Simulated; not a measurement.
# Sn2S2Ni3, r2SCAN: a self-consistent calculation at fixed positions

Program: an electronic-structure code (development build), plane waves with its own PAW datasets. The cell is strained, with displaced atoms. It was generated, and needn't be a real material.

## Input

Lengths are in Å, energies in eV and positions fractional. Keys for the starting density, mixing and convergence are left out.

```yaml
crystal:
  lattice:
    - [5.638655, -0.03297, -0.065182]
    - [2.732431, 4.80576, -0.006781]
    - [2.698054, 1.592639, 4.476971]
  atoms:
    - { symbol: Sn, position: [0.515316, 0.536395, 0.423439] }
    - { symbol: S, position: [0.211126, 0.228605, 0.186788] }
    - { symbol: S, position: [0.839378, 0.731557, 0.744788] }
    - { symbol: Sn, position: [0.026613, 0.942078, 0.010851] }
    - { symbol: Ni, position: [0.028277, 0.521873, 0.473679] }
    - { symbol: Ni, position: [0.511434, 0.022629, 0.466732] }
    - { symbol: Ni, position: [0.535483, 0.484572, 0.938461] }
kpoints:
  mp_grid: { grid: [4, 4, 4], shift: [0.0, 0.0, 0.5] }
magnetization:
  spin_polarized: false
scf:
  occupations: { method: fermi_dirac }
  lower_state_search: "off"
hamiltonian:
  pseudopotentials: { kind: paw }
  xc: r2scan
basis:
  ecutwfc: 500
```

## Result

- Free energy: -31426.2677 eV per cell, -4489.4668 eV per atom (its zero depends on the PAW datasets)
- Energy extrapolated to zero smearing: -31426.2125 eV per cell
- Valence electrons: 94
- k-points at the start of the run: 32
- Spin: not polarised

Electrons near each atom are the smooth valence density's integral over a sphere (radii in Å: Sn 1.40, S 1.32, Ni 1.38). The spheres may overlap, only waves up to 11 Å⁻¹ are summed, and the values aren't ionic charges.

| Atom | Electrons |
|---|---|
| Sn 1 | 12.13 |
| S 2 | 5.35 |
| S 3 | 5.75 |
| Sn 4 | 12.18 |
| Ni 5 | 18.28 |
| Ni 6 | 17.61 |
| Ni 7 | 17.74 |

Long-wave Fourier components of the smooth valence density, as the integral over the cell of the density times exp(-iG·r), in electrons:

| h k l | d, Å | Re | Im |
|---|---|---|---|
| 1 0 0 | 4.665 | -12.5 | 0.55 |
| 0 1 0 | 4.533 | -16.0 | 4.57 |
| 1 1 1 | 4.501 | 42.0 | 0.49 |
| 0 0 1 | 4.500 | -13.7 | -5.20 |
| 1 1 0 | 3.966 | -1.94 | 5.08 |
| 0 1 1 | 3.933 | -1.25 | -4.75 |
| 1 0 1 | 3.917 | -2.54 | 0.81 |
| 1 0 -1 | 2.823 | 7.63 | 1.76 |
| 1 -1 0 | 2.821 | 4.43 | -8.63 |
| 2 1 1 | 2.817 | 3.96 | -3.54 |
| 1 2 1 | 2.764 | 5.75 | 1.53 |
| 0 1 -1 | 2.758 | 4.52 | 2.12 |
| 1 1 2 | 2.732 | 0.91 | 11.0 |
| 2 1 0 | 2.423 | -12.2 | 9.84 |

This state isn't known to be the ground state. Spin polarisation was switched off, and a magnetic state may lie much lower.
